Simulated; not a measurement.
# Bi6Ba4, r2SCAN: a self-consistent calculation at fixed positions

Program: an electronic-structure code (development build), plane waves with its own PAW datasets. The cell is strained, with displaced atoms. It was generated, and needn't be a real material.

## Input

Lengths are in Å, energies in eV and positions fractional. Keys for the starting density, mixing and convergence are left out.

```yaml
crystal:
  lattice:
    - [-2.439621, 4.049051, 4.992572]
    - [9.578875, -0.037895, -0.056374]
    - [2.408207, 3.985285, -4.956703]
  atoms:
    - { symbol: Bi, position: [7.9e-05, 0.995109, 0.010804] }
    - { symbol: Bi, position: [0.971668, 0.515461, 0.986452] }
    - { symbol: Bi, position: [0.675388, 0.208818, 0.772019] }
    - { symbol: Bi, position: [0.704358, 0.757373, 0.713341] }
    - { symbol: Bi, position: [0.321877, 0.233357, 0.329156] }
    - { symbol: Bi, position: [0.305797, 0.749022, 0.290697] }
    - { symbol: Ba, position: [0.710251, 0.124954, 0.301346] }
    - { symbol: Ba, position: [0.758323, 0.620325, 0.253402] }
    - { symbol: Ba, position: [0.254946, 0.352567, 0.792739] }
    - { symbol: Ba, position: [0.340315, 0.882115, 0.760533] }
kpoints:
  mp_grid: { grid: [3, 2, 3], shift: [0.0, 0.5, 0.0] }
magnetization:
  spin_polarized: false
scf:
  occupations: { method: fermi_dirac }
  lower_state_search: "off"
hamiltonian:
  pseudopotentials: { kind: paw }
  xc: r2scan
basis:
  ecutwfc: 500
```

## Result

- Free energy: -98331.8739 eV per cell, -9833.1874 eV per atom (its zero depends on the PAW datasets)
- Energy extrapolated to zero smearing: -98331.8079 eV per cell
- Valence electrons: 130
- k-points at the start of the run: 9
- Spin: not polarised

Electrons near each atom are the smooth valence density's integral over a sphere (radii in Å: Bi 1.40, Ba 1.40). The spheres may overlap, only waves up to 11 Å⁻¹ are summed, and the values aren't ionic charges.

| Atom | Electrons |
|---|---|
| Bi 1 | 12.88 |
| Bi 2 | 12.86 |
| Bi 3 | 12.97 |
| Bi 4 | 12.94 |
| Bi 5 | 12.95 |
| Bi 6 | 12.92 |
| Ba 7 | 7.39 |
| Ba 8 | 7.40 |
| Ba 9 | 7.37 |
| Ba 10 | 7.41 |

Long-wave Fourier components of the smooth valence density, as its integral over the cell times exp(-iG·r), in electrons:

| h k l | d, Å | Re | Im |
|---|---|---|---|
| 0 1 0 | 8.586 | 6.59 | 1.06 |
| 1 0 0 | 6.271 | 0.23 | 3.25 |
| 0 0 1 | 6.216 | 14.9 | 1.73 |
| 1 -1 0 | 5.924 | -3.65 | -4.12 |
| 0 1 1 | 5.860 | -0.82 | 2.45 |
| 1 -1 -1 | 5.472 | 3.55 | -2.42 |
| 1 0 -1 | 4.960 | 43.9 | 6.89 |
| 1 1 0 | 4.495 | -7.29 | 3.09 |
| 0 1 -1 | 4.483 | -3.57 | -1.85 |
| 1 -2 -1 | 4.333 | -16.7 | 3.88 |
| 0 2 0 | 4.293 | -20.9 | -8.38 |
| 1 -2 0 | 4.128 | 13.6 | 4.40 |
| 0 2 1 | 4.100 | 10.8 | 1.17 |
| 1 0 1 | 4.017 | 6.42 | 2.51 |

This state isn't known to be the ground state.
